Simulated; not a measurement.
# HoVO3, PBEsol with spin-orbit coupling: a self-consistent calculation at fixed positions

Program: an electronic-structure code (development build), plane waves with its own PAW datasets. The cell is a known structure type with other elements put in, at an estimated volume. It was generated, and needn't be a real material.

## Input

Lengths are in Å, energies in eV and positions fractional. Keys for the starting density, mixing and convergence are left out.

```yaml
crystal:
  lattice:
    - [3.653328, 0.0, 0.0]
    - [0.0, 3.653328, 0.0]
    - [0.0, 0.0, 3.653328]
  atoms:
    - { symbol: Ho, position: [0.5, 0.5, 0.5], spin: 4, spin_axis: [0.0, 0.0, 1.0] }
    - { symbol: V, position: [0.0, 0.0, 0.0], spin: 2, spin_axis: [0.0, 0.0, 1.0] }
    - { symbol: O, position: [0.5, 0.0, 0.0] }
    - { symbol: O, position: [0.0, 0.5, 0.0] }
    - { symbol: O, position: [0.0, 0.0, 0.5] }
kpoints:
  mp_grid: { grid: [5, 5, 5], shift: [0.0, 0.0, 0.0] }
magnetization:
  noncollinear: true
  spin_orbit: true
scf:
  occupations: { method: fermi_dirac }
hamiltonian:
  pseudopotentials: { kind: paw_fr }
  xc: pbesol
basis:
  ecutwfc: 420
```

## Result

- Free energy: -15794.9685 eV per cell, -3158.9937 eV per atom (its zero depends on the PAW datasets)
- Energy extrapolated to zero smearing: -15794.8878 eV per cell
- Valence electrons: 52
- k-points at the start of the run: 125 (the crystal's symmetry wasn't imposed)
- Spin: spinor wavefunctions
- Total spin moment of the cell: about (0.0, 0.0, 3.5) μB

Electrons near each atom are the smooth valence density's integral over a sphere (radii in Å: Ho 1.40, V 1.40, O 0.95). The spheres may overlap, only waves up to 11 Å⁻¹ are summed, and the values aren't ionic charges. The spin moments are the program's own, under a smooth weight round each atom that overlaps its neighbours', so an atom can show some of a neighbour's spin and they needn't add up to the total.

| Atom | Electrons | Spin moment (x, y, z), μB |
|---|---|---|
| Ho 1 | 18.91 | 0.00, 0.00, 3.16 |
| V 2 | 14.89 | 0.00, 0.00, 0.14 |
| O 3 | 5.85 | 0.00, 0.00, 0.05 |
| O 4 | 5.85 | 0.00, 0.00, 0.05 |
| O 5 | 5.85 | 0.00, 0.00, 0.05 |

Long-wave Fourier components of the smooth valence density, as the integral over the cell of the density times exp(-iG·r), in electrons:

| h k l | d, Å | Re | Im |
|---|---|---|---|
| 0 0 1 | 3.653 | -0.90 | 0.00 |
| 0 1 0 | 3.653 | -0.91 | 0.00 |
| 1 0 0 | 3.653 | -0.90 | 0.00 |
| 0 1 1 | 2.583 | 15.5 | 0.00 |
| 0 1 -1 | 2.583 | 15.5 | 0.00 |
| 1 0 1 | 2.583 | 15.5 | 0.00 |
| 1 0 -1 | 2.583 | 15.5 | 0.00 |
| 1 1 0 | 2.583 | 15.5 | 0.00 |
| 1 -1 0 | 2.583 | 15.5 | 0.00 |
| 1 1 1 | 2.109 | -13.7 | 0.00 |
| 1 1 -1 | 2.109 | -13.7 | 0.00 |
| 1 -1 1 | 2.109 | -13.7 | 0.00 |
| 1 -1 -1 | 2.109 | -13.7 | 0.00 |
| 0 0 2 | 1.827 | 21.3 | 0.00 |

This state isn't known to be the ground state. An open f shell has many self-consistent states, and a run often ends in a higher one.
